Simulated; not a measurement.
# Al2O4H2, PBE: a self-consistent calculation at fixed positions

Program: an electronic-structure code (development build), plane waves with its own PAW datasets. The cell is strained, with displaced atoms. It was generated, and needn't be a real material.

## Input

Lengths are in Å, energies in eV and positions fractional. Keys for the starting density, mixing and convergence are left out.

```yaml
crystal:
  lattice:
    - [4.552741, 0.007098, -0.128837]
    - [0.006363, 4.091361, 0.053164]
    - [-0.077426, 0.035643, 2.850598]
  atoms:
    - { symbol: Al, position: [0.000858, 0.278989, 0.997218] }
    - { symbol: Al, position: [0.49806, 0.738318, 0.495808] }
    - { symbol: O, position: [0.336215, 0.481869, 0.016803] }
    - { symbol: O, position: [0.839412, 0.500839, 0.504449] }
    - { symbol: O, position: [0.649287, 0.998983, 0.001982] }
    - { symbol: O, position: [0.140109, 0.015378, 0.492129] }
    - { symbol: H, position: [0.524051, 0.20765, 0.991105] }
    - { symbol: H, position: [0.015287, 0.793505, 0.484595] }
kpoints:
  mp_grid: { grid: [4, 5, 6], shift: [0.5, 0.0, 0.5] }
magnetization:
  spin_polarized: false
scf:
  occupations: { method: cold, width: 0.1041 }
  lower_state_search: "off"
hamiltonian:
  pseudopotentials: { kind: paw }
  xc: pbe
basis:
  ecutwfc: 420
```

## Result

- Free energy: -3383.8657 eV per cell, -422.9832 eV per atom (its zero depends on the PAW datasets)
- Energy extrapolated to zero smearing: -3383.8657 eV per cell
- Valence electrons: 32
- k-points at the start of the run: 60
- Spin: not polarised

Electrons near each atom are the smooth valence density's integral over a sphere (radii in Å: Al 1.40, O 0.95, H 0.66). The spheres may overlap, only waves up to 11 Å⁻¹ are summed, and the values aren't ionic charges.

| Atom | Electrons |
|---|---|
| Al 1 | 4.57 |
| Al 2 | 3.89 |
| O 3 | 5.95 |
| O 4 | 5.96 |
| O 5 | 6.02 |
| O 6 | 5.99 |
| H 7 | 1.01 |
| H 8 | 0.90 |

Long-wave Fourier components of the smooth valence density, as its integral over the cell times exp(-iG·r), in electrons:

| h k l | d, Å | Re | Im |
|---|---|---|---|
| 1 0 0 | 4.548 | 0.36 | 0.14 |
| 0 1 0 | 4.090 | -0.03 | -1.04 |
| 1 1 0 | 3.047 | -0.65 | 0.21 |
| 1 -1 0 | 3.035 | 0.75 | 0.21 |
| 0 0 1 | 2.847 | -0.01 | -0.64 |
| 1 0 -1 | 2.475 | -8.94 | -0.60 |
| 0 1 1 | 2.365 | 0.05 | -0.99 |
| 1 0 1 | 2.355 | -9.72 | -0.32 |
| 0 1 -1 | 2.309 | 0.07 | -0.99 |
| 2 0 0 | 2.274 | -4.19 | -0.73 |
| 1 -1 -1 | 2.137 | -1.03 | 11.1 |
| 1 1 -1 | 2.099 | -1.16 | 11.5 |
| 1 1 1 | 2.062 | -0.54 | 10.6 |
| 0 2 0 | 2.045 | 12.2 | 0.12 |

This state isn't known to be the ground state.
